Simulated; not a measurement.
# CrIr, r2SCAN: a self-consistent calculation at fixed positions

Program: an electronic-structure code (development build), plane waves with its own PAW datasets. The cell is a known structure type with other elements put in, then strained and with its atoms displaced. It was generated, and needn't be a real material.

## Input

Lengths are in Å, energies in eV and positions fractional. Keys for the starting density, mixing and convergence are left out.

```yaml
crystal:
  lattice:
    - [0.048128, 2.37403, 2.241492]
    - [2.364511, 0.061963, 2.227658]
    - [2.42733, 2.423014, -0.000856]
  atoms:
    - { symbol: Cr, position: [0.997179, 0.943953, 0.049556] }
    - { symbol: Ir, position: [0.469668, 0.46977, 0.482567] }
kpoints:
  mp_grid: { grid: [7, 7, 7], shift: [0.5, 0.0, 0.5] }
magnetization:
  spin_polarized: false
scf:
  occupations: { method: fermi_dirac }
  lower_state_search: "off"
hamiltonian:
  pseudopotentials: { kind: paw }
  xc: r2scan
basis:
  ecutwfc: 500
```

## Result

- Free energy: -15328.6280 eV per cell, -7664.3140 eV per atom (its zero depends on the PAW datasets)
- Energy extrapolated to zero smearing: -15328.5860 eV per cell
- Valence electrons: 31
- k-points at the start of the run: 172
- Spin: not polarised

Electrons near each atom are the smooth valence density's integral over a sphere (radii in Å: Cr 1.40, Ir 1.40). The spheres may overlap, only waves up to 11 Å⁻¹ are summed, and the values aren't ionic charges.

| Atom | Electrons |
|---|---|
| Cr 1 | 14.89 |
| Ir 2 | 16.78 |

Long-wave Fourier components of the smooth valence density, as its integral over the cell times exp(-iG·r), in electrons:

| h k l | d, Å | Re | Im |
|---|---|---|---|
| 0 0 1 | 2.722 | -0.60 | -3.75 |
| 1 1 1 | 2.720 | 0.84 | -3.79 |
| 1 0 0 | 2.651 | 0.03 | -1.53 |
| 0 1 0 | 2.630 | -0.47 | 1.34 |
| 0 1 1 | 2.370 | 15.0 | 2.53 |
| 1 0 1 | 2.366 | 14.7 | -0.05 |
| 1 1 0 | 2.235 | 13.3 | 5.23 |
| 1 1 2 | 1.715 | 8.69 | 0.95 |
| 1 -1 0 | 1.636 | 8.52 | -1.68 |
| 1 0 -1 | 1.631 | 8.43 | 1.93 |
| 2 1 1 | 1.629 | 7.86 | 2.67 |
| 1 2 1 | 1.621 | 7.39 | 4.26 |
| 0 1 -1 | 1.620 | 7.52 | 3.38 |
| 0 1 2 | 1.441 | 1.72 | -2.14 |

This state isn't known to be the ground state.
